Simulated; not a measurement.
# Yb2Cl2O4H4, a composed functional: a self-consistent calculation at fixed positions

Program: an electronic-structure code (development build), plane waves with its own PAW datasets. The cell is strained, with displaced atoms. It was generated, and needn't be a real material.

## Input

Lengths are in Å, energies in eV and positions fractional. Keys for the starting density, mixing and convergence are left out.

```yaml
crystal:
  lattice:
    - [6.04627, 0.097861, 0.00191]
    - [0.055894, 3.79328, 0.100171]
    - [-1.698634, 0.151645, 6.233119]
  atoms:
    - { symbol: Yb, position: [0.278977, 0.256593, 0.108768] }
    - { symbol: Yb, position: [0.719156, 0.762581, 0.894157] }
    - { symbol: Cl, position: [0.229001, 0.747487, 0.424649] }
    - { symbol: Cl, position: [0.775179, 0.248666, 0.573058] }
    - { symbol: O, position: [0.110503, 0.745217, 0.911394] }
    - { symbol: O, position: [0.892051, 0.256043, 0.087138] }
    - { symbol: H, position: [0.130334, 0.754748, 0.768126] }
    - { symbol: H, position: [0.868504, 0.257082, 0.233676] }
    - { symbol: O, position: [0.544115, 0.750865, 0.162318] }
    - { symbol: O, position: [0.459484, 0.246281, 0.83896] }
    - { symbol: H, position: [0.644588, 0.745188, 0.300095] }
    - { symbol: H, position: [0.354367, 0.2519, 0.692892] }
kpoints:
  mp_grid: { grid: [3, 5, 3], shift: [0.5, 0.5, 0.0] }
magnetization:
  spin_polarized: false
scf:
  occupations: { method: gaussian, width: 0.126 }
  lower_state_search: "off"
hamiltonian:
  pseudopotentials: { kind: paw }
  xc: { exchange: { pbe: 0.29, slater: 0.71 }, correlation: pbe }
basis:
  ecutwfc: 420
```

## Result

- Free energy: -31509.8206 eV per cell, -2625.8184 eV per atom (its zero depends on the PAW datasets)
- Energy extrapolated to zero smearing: -31509.7140 eV per cell
- Valence electrons: 90
- k-points at the start of the run: 23
- Spin: not polarised

Electrons near each atom are the smooth valence density's integral over a sphere (radii in Å: Yb 1.40, Cl 1.28, O 0.95, H 0.66). The spheres may overlap, only waves up to 11 Å⁻¹ are summed, and the values aren't ionic charges.

| Atom | Electrons |
|---|---|
| Yb 1 | 21.98 |
| Yb 2 | 21.99 |
| Cl 3 | 6.16 |
| Cl 4 | 6.15 |
| O 5 | 5.83 |
| O 6 | 5.80 |
| H 7 | 1.05 |
| H 8 | 0.97 |
| O 9 | 5.84 |
| O 10 | 5.79 |
| H 11 | 1.13 |
| H 12 | 0.98 |

Long-wave Fourier components of the smooth valence density, as its integral over the cell times exp(-iG·r), in electrons:

| h k l | d, Å | Re | Im |
|---|---|---|---|
| 0 0 1 | 6.227 | 38.0 | -0.38 |
| 1 0 0 | 5.830 | -8.21 | -0.01 |
| 1 0 -1 | 4.958 | 16.2 | 0.22 |
| 0 1 0 | 3.787 | 0.43 | -0.02 |
| 1 0 1 | 3.786 | -23.9 | 0.17 |
| 0 1 1 | 3.318 | -14.4 | 1.65 |
| 1 1 0 | 3.242 | -22.8 | 1.72 |
| 0 1 -1 | 3.159 | 14.9 | -1.26 |
| 1 -1 0 | 3.114 | 21.5 | 2.29 |
| 0 0 2 | 3.113 | 10.0 | -0.02 |
| 1 0 -2 | 3.108 | 25.2 | 0.85 |
| 1 -1 -1 | 3.019 | 19.3 | 2.16 |
| 1 1 -1 | 3.001 | -19.1 | 1.18 |
| 2 0 -1 | 2.957 | -19.4 | -0.98 |

This state isn't known to be the ground state.
